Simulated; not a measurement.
# CrS2Li, HSE06: a self-consistent calculation at fixed positions

Program: an electronic-structure code (development build), plane waves with its own PAW datasets. The cell is strained, with displaced atoms. It was generated, and needn't be a real material.

## Input

Lengths are in Å, energies in eV and positions fractional. Keys for the starting density, mixing and convergence are left out.

```yaml
crystal:
  lattice:
    - [1.830397, 3.042966, -0.083242]
    - [-1.746444, 2.994495, -0.068396]
    - [-0.025862, -0.152501, 6.331297]
  atoms:
    - { symbol: Cr, position: [0.977189, 0.991696, 0.005944], spin: 3.0 }
    - { symbol: S, position: [0.280477, 0.343589, 0.224391] }
    - { symbol: S, position: [0.543158, 0.654959, 0.742788] }
    - { symbol: Li, position: [0.011679, 0.959985, 0.463976] }
kpoints:
  mp_grid: { grid: [4, 4, 2], shift: [0, 0, 0] }
magnetization:
  spin_polarized: true
scf:
  occupations: { method: fermi_dirac }
hamiltonian:
  pseudopotentials: { kind: paw }
  xc: hse06
basis:
  ecutwfc: 420
```

## Result

The hybrid ran on the mesh above. Its free energy and density were then corrected to a 6×6×3 mesh, by adding the change that a PBE run showed between the two meshes.

- Free energy: -5390.7484 eV per cell, -1347.6871 eV per atom (its zero depends on the PAW datasets)
- Valence electrons: 29
- k-points at the start of the run: 20
- Spin: collinear
- Total spin moment of the cell: about 3.0 μB

Electrons near each atom are the smooth valence density's integral over a sphere (radii in Å: Cr 1.40, S 1.32, Li 1.40). The spheres may overlap, only waves up to 11 Å⁻¹ are summed, and the values aren't ionic charges. The spin moments are the program's own, from other spheres that don't overlap.

| Atom | Electrons | Spin moment, μB |
|---|---|---|
| Cr 1 | 13.03 | 2.90 |
| S 2 | 5.46 | -0.09 |
| S 3 | 5.30 | -0.14 |
| Li 4 | 2.80 | 0.00 |

Long-wave Fourier components of the smooth valence density, as the integral over the cell of the density times exp(-iG·r), in electrons:

| h k l | d, Å | Re | Im |
|---|---|---|---|
| 0 0 1 | 6.325 | 10.6 | -0.92 |
| 0 0 2 | 3.163 | 5.56 | -1.08 |
| 1 0 0 | 3.113 | 8.01 | -0.87 |
| 0 1 0 | 3.040 | 8.11 | 0.93 |
| 1 1 0 | 3.015 | 9.89 | 1.50 |
| 1 0 -1 | 2.829 | 10.0 | 3.60 |
| 1 1 -1 | 2.775 | 2.78 | 0.12 |
| 0 1 -1 | 2.760 | 10.5 | 0.37 |
| 1 0 1 | 2.759 | 4.22 | -1.52 |
| 0 1 1 | 2.720 | 3.39 | -1.07 |
| 1 1 1 | 2.671 | 10.0 | 3.10 |
| 1 0 -2 | 2.255 | 10.4 | 1.47 |
| 1 1 -2 | 2.238 | 8.92 | 1.59 |
| 0 1 -2 | 2.212 | 10.3 | 0.35 |

This state isn't known to be the ground state. The atoms' spin moments are those before the correction to the finer mesh. A hybrid can settle in a wrong state on a partly filled d or f shell, so these values are doubtful.
